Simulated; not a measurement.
# Ir4Mo2, a composed functional: a self-consistent calculation at fixed positions

Program: an electronic-structure code (development build), plane waves with its own PAW datasets. The cell is a known structure type with other elements put in, at an estimated volume. It was generated, and needn't be a real material.

## Input

Lengths are in Å, energies in eV and positions fractional. Keys for the starting density, mixing and convergence are left out.

```yaml
crystal:
  lattice:
    - [0.0, 3.617477, 3.617477]
    - [3.617477, 0.0, 3.617477]
    - [3.617477, 3.617477, 0.0]
  atoms:
    - { symbol: Ir, position: [0.625, 0.625, 0.625], spin: 1.0 }
    - { symbol: Ir, position: [0.125, 0.625, 0.625], spin: -1.0 }
    - { symbol: Ir, position: [0.625, 0.625, 0.125], spin: 1.0 }
    - { symbol: Ir, position: [0.625, 0.125, 0.625], spin: -1.0 }
    - { symbol: Mo, position: [0.0, 0.0, 0.0], spin: 2.0 }
    - { symbol: Mo, position: [0.25, 0.25, 0.25], spin: -2.0 }
kpoints:
  mp_grid: { grid: [4, 4, 4], shift: [0, 0, 0] }
magnetization:
  spin_polarized: true
scf:
  occupations: { method: gaussian, width: 0.0461 }
hamiltonian:
  pseudopotentials: { kind: paw }
  xc:
    exchange: hjs_pbesol
    correlation: pbesol
    exx: { coeff: 0.2, omega: 0.172 }
basis:
  ecutwfc: 420
```

## Result

- Free energy: -57135.4116 eV per cell, -9522.5686 eV per atom (its zero depends on the PAW datasets)
- Energy extrapolated to zero smearing: -57135.4093 eV per cell
- Valence electrons: 96
- k-points at the start of the run: 18
- Spin: collinear
- Total spin moment of the cell: about -0.2 μB

Electrons near each atom are the smooth valence density's integral over a sphere (radii in Å: Ir 1.40, Mo 1.40). The spheres may overlap, only waves up to 11 Å⁻¹ are summed, and the values aren't ionic charges. The spin moments are the program's own, from other spheres that don't overlap.

| Atom | Electrons | Spin moment, μB |
|---|---|---|
| Ir 1 | 16.35 | -0.02 |
| Ir 2 | 16.35 | 0.00 |
| Ir 3 | 16.35 | -0.02 |
| Ir 4 | 16.35 | 0.00 |
| Mo 5 | 12.28 | -0.08 |
| Mo 6 | 12.28 | -0.08 |

Long-wave Fourier components of the smooth valence density, as its integral over the cell times exp(-iG·r), in electrons:

| h k l | d, Å | Re | Im |
|---|---|---|---|
| 0 0 1 | 4.177 | -7.94 | 7.94 |
| 0 1 0 | 4.177 | -7.94 | 7.94 |
| 1 0 0 | 4.177 | -7.94 | 7.94 |
| 1 1 1 | 4.177 | -7.94 | -7.94 |
| 0 1 -1 | 2.558 | 12.4 | 0.00 |
| 1 0 -1 | 2.558 | 12.4 | 0.00 |
| 1 1 2 | 2.558 | 12.4 | 0.00 |
| 1 2 1 | 2.558 | 12.4 | 0.00 |
| 1 -1 0 | 2.558 | 12.4 | 0.00 |
| 2 1 1 | 2.558 | 12.4 | 0.00 |
| 0 1 2 | 2.181 | 14.3 | 14.3 |
| 0 2 1 | 2.181 | 14.3 | 14.3 |
| 1 0 2 | 2.181 | 14.3 | 14.3 |
| 1 1 -1 | 2.181 | 14.3 | -14.3 |

This state isn't known to be the ground state.
